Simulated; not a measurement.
# CoRh3Mn2Sn2, a composed functional: a self-consistent calculation at fixed positions

Program: an electronic-structure code (development build), plane waves with its own PAW datasets. The cell is a crystal's, with a point defect. It was generated, and needn't be a real material.

## Input

Lengths are in Å, energies in eV and positions fractional. Keys for the starting density, mixing and convergence are left out.

```yaml
crystal:
  lattice:
    - [-3.134242, 6.275256, 3.134497]
    - [3.137033, 0.002114, 3.13306]
    - [3.136249, 3.137182, 0.002898]
  atoms:
    - { symbol: Co, position: [0.120367, 0.428315, 0.194134] }
    - { symbol: Rh, position: [0.611765, 0.881151, 0.329713] }
    - { symbol: Rh, position: [0.383739, 0.069826, 0.791317] }
    - { symbol: Rh, position: [0.879396, 0.631252, 0.768876] }
    - { symbol: Mn, position: [0.953044, 0.979167, 0.930621] }
    - { symbol: Mn, position: [0.535101, 0.558651, 0.9415] }
    - { symbol: Sn, position: [0.209948, 0.735697, 0.453706] }
    - { symbol: Sn, position: [0.729773, 0.094544, 0.584071] }
kpoints:
  mp_grid: { grid: [3, 5, 5], shift: [0.5, 0.5, 0.0] }
magnetization:
  spin_polarized: false
scf:
  occupations: { method: gaussian, width: 0.0675 }
  lower_state_search: "off"
hamiltonian:
  pseudopotentials: { kind: paw }
  xc:
    exchange: { pbe: { weight: 1.0, kappa: 1.206, mu: 0.229 } }
    correlation: { pbe: { weight: 1.0, beta: 0.0473 } }
basis:
  ecutwfc: 420
```

## Result

- Free energy: -44312.5349 eV per cell, -5539.0669 eV per atom (its zero depends on the PAW datasets)
- Energy extrapolated to zero smearing: -44312.5212 eV per cell
- Valence electrons: 126
- k-points at the start of the run: 38
- Spin: not polarised

Electrons near each atom are the smooth valence density's integral over a sphere (radii in Å: Co 1.39, Rh 1.40, Mn 1.40, Sn 1.40). The spheres may overlap, only waves up to 11 Å⁻¹ are summed, and the values aren't ionic charges.

| Atom | Electrons |
|---|---|
| Co 1 | 16.61 |
| Rh 2 | 16.79 |
| Rh 3 | 16.40 |
| Rh 4 | 16.89 |
| Mn 5 | 14.89 |
| Mn 6 | 15.01 |
| Sn 7 | 12.59 |
| Sn 8 | 13.31 |

Long-wave Fourier components of the smooth valence density, as its integral over the cell times exp(-iG·r), in electrons:

| h k l | d, Å | Re | Im |
|---|---|---|---|
| 1 0 0 | 7.240 | 0.72 | 6.76 |
| 0 1 1 | 3.783 | -11.6 | 5.88 |
| 1 0 1 | 3.781 | -7.27 | -3.98 |
| 0 1 0 | 3.778 | 7.45 | 16.5 |
| 1 1 1 | 3.622 | 6.22 | -4.09 |
| 2 0 0 | 3.620 | 7.48 | -6.79 |
| 1 -1 0 | 3.619 | -3.79 | 10.6 |
| 0 0 1 | 3.618 | 7.49 | 11.5 |
| 2 0 1 | 3.137 | -13.5 | 16.7 |
| 1 -1 -1 | 3.136 | -6.80 | -15.7 |
| 1 1 0 | 3.132 | -14.9 | 9.88 |
| 2 1 1 | 2.878 | -9.09 | 16.7 |
| 2 -1 0 | 2.877 | -6.52 | 11.8 |
| 1 0 -1 | 2.875 | 15.0 | 0.24 |

This state isn't known to be the ground state.
